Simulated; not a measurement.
# Ca2Mg4Re4, revPBE: a self-consistent calculation at fixed positions

Program: an electronic-structure code (development build), plane waves with its own PAW datasets. The cell is a slab in vacuum. It was generated, and needn't be a real material.

## Input

Lengths are in Å, energies in eV and positions fractional. Keys for the starting density, mixing and convergence are left out.

```yaml
crystal:
  lattice:
    - [4.172092, 0.0, 0.0]
    - [2.091739, 3.553664, 0.0]
    - [0.0, 0.0, 28.67846674]
  atoms:
    - { symbol: Ca, position: [0.969724, 0.963036, 0.46743803] }
    - { symbol: Ca, position: [0.935027, 0.03365, 0.70361038] }
    - { symbol: Mg, position: [0.294157, 0.373399, 0.38941578] }
    - { symbol: Mg, position: [0.306912, 0.299039, 0.61664149] }
    - { symbol: Mg, position: [0.674287, 0.623854, 0.3235037] }
    - { symbol: Mg, position: [0.634168, 0.684734, 0.55487556] }
    - { symbol: Re, position: [0.306834, 0.377856, 0.29638963] }
    - { symbol: Re, position: [0.317584, 0.325725, 0.52458187] }
    - { symbol: Re, position: [0.619227, 0.656753, 0.41270614] }
    - { symbol: Re, position: [0.578545, 0.71627, 0.65225477] }
kpoints:
  mp_grid: { grid: [5, 5, 1], shift: [0.5, 0.5, 0.0] }
magnetization:
  spin_polarized: false
scf:
  occupations: { method: methfessel_paxton, width: 0.1176 }
  lower_state_search: "off"
hamiltonian:
  pseudopotentials: { kind: paw }
  xc: revpbe
efield:
  axis: 3
  dipole_correction: true
basis:
  ecutwfc: 420
```

## Result

- Free energy: -54830.4697 eV per cell, -5483.0470 eV per atom (its zero depends on the PAW datasets)
- Energy extrapolated to zero smearing: -54830.4676 eV per cell
- Valence electrons: 120
- k-points at the start of the run: 13
- Spin: not polarised

Electrons near each atom are the smooth valence density's integral over a sphere (radii in Å: Ca 1.40, Mg 1.40, Re 1.40). The spheres may overlap, only waves up to 11 Å⁻¹ are summed, and the values aren't ionic charges.

| Atom | Electrons |
|---|---|
| Ca 1 | 8.83 |
| Ca 2 | 8.64 |
| Mg 3 | 9.67 |
| Mg 4 | 9.51 |
| Mg 5 | 9.60 |
| Mg 6 | 9.45 |
| Re 7 | 13.39 |
| Re 8 | 13.59 |
| Re 9 | 13.69 |
| Re 10 | 13.66 |

Long-wave Fourier components of the smooth valence density, as its integral over the cell times exp(-iG·r), in electrons:

| h k l | d, Å | Re | Im |
|---|---|---|---|
| 0 0 1 | 28.678 | -81.7 | -5.35 |
| 0 0 2 | 14.339 | 8.76 | 2.76 |
| 0 0 3 | 9.559 | 27.3 | 3.16 |
| 0 0 4 | 7.170 | -11.1 | -2.67 |
| 0 0 5 | 5.736 | -12.5 | -3.06 |
| 0 0 6 | 4.780 | 8.59 | 2.39 |
| 0 0 7 | 4.097 | 9.04 | 10.1 |
| 1 1 0 | 3.600 | -17.3 | -1.51 |
| 1 0 0 | 3.595 | -24.3 | -4.90 |
| 0 0 8 | 3.585 | -10.8 | -24.6 |
| 1 1 1 | 3.572 | 20.0 | 7.04 |
| 1 1 -1 | 3.572 | 7.60 | -3.72 |
| 1 0 1 | 3.567 | 12.5 | 8.20 |
| 1 0 -1 | 3.567 | 23.4 | -0.74 |

This state isn't known to be the ground state.
